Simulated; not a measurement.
# S4Al2Be, PBE: a self-consistent calculation at fixed positions

Program: an electronic-structure code (development build), plane waves with its own PAW datasets. The cell is a known structure type with other elements put in, at an estimated volume. It was generated, and needn't be a real material.

## Input

Lengths are in Å, energies in eV and positions fractional. Keys for the starting density, mixing and convergence are left out.

```yaml
crystal:
  lattice:
    - [0.0, 5.33108, 0.0]
    - [5.33108, 0.0, 0.0]
    - [2.66554, 2.66554, -4.953535]
  atoms:
    - { symbol: S, position: [0.405, 0.405, 0.73] }
    - { symbol: S, position: [0.595, 0.135, 0.27] }
    - { symbol: S, position: [0.865, 0.865, 0.73] }
    - { symbol: S, position: [0.135, 0.595, 0.27] }
    - { symbol: Al, position: [0.75, 0.25, 0.5] }
    - { symbol: Al, position: [0.5, 0.5, 0.0] }
    - { symbol: Be, position: [0.0, 0.0, 0.0] }
kpoints:
  mp_grid: { grid: [4, 4, 4], shift: [0.0, 0.0, 0.5] }
magnetization:
  spin_polarized: false
scf:
  occupations: { method: methfessel_paxton, width: 0.0233 }
  lower_state_search: "off"
hamiltonian:
  pseudopotentials: { kind: paw }
  xc: pbe
basis:
  ecutwfc: 420
```

## Result

- Free energy: -4782.1306 eV per cell, -683.1615 eV per atom (its zero depends on the PAW datasets)
- Energy extrapolated to zero smearing: -4782.1306 eV per cell
- Valence electrons: 32
- k-points at the start of the run: 12
- Spin: not polarised

Electrons near each atom are the smooth valence density's integral over a sphere (radii in Å: S 1.32, Al 1.40, Be 1.31). The spheres may overlap, only waves up to 11 Å⁻¹ are summed, and the values aren't ionic charges.

| Atom | Electrons |
|---|---|
| S 1 | 5.49 |
| S 2 | 5.49 |
| S 3 | 5.49 |
| S 4 | 5.49 |
| Al 5 | 2.73 |
| Al 6 | 2.80 |
| Be 7 | 1.34 |

Long-wave Fourier components of the smooth valence density, as its integral over the cell times exp(-iG·r), in electrons:

| h k l | d, Å | Re | Im |
|---|---|---|---|
| 0 0 1 | 4.954 | -1.14 | 0.00 |
| 0 1 0 | 4.695 | -1.85 | -1.40 |
| 0 1 1 | 4.695 | -1.85 | 1.40 |
| 1 0 0 | 4.695 | -1.85 | 1.40 |
| 1 0 1 | 4.695 | -1.85 | -1.40 |
| 1 1 1 | 3.770 | 0.83 | 0.00 |
| 1 -1 0 | 3.770 | 0.83 | 0.00 |
| 1 1 0 | 3.000 | 1.36 | 10.5 |
| 1 1 2 | 3.000 | 1.36 | -10.5 |
| 1 -1 1 | 3.000 | 1.36 | 10.5 |
| 1 -1 -1 | 3.000 | 1.36 | -10.5 |
| 0 1 2 | 2.807 | 0.99 | -0.22 |
| 0 1 -1 | 2.807 | 0.99 | 0.22 |
| 1 0 2 | 2.807 | 0.99 | 0.22 |

This state isn't known to be the ground state.
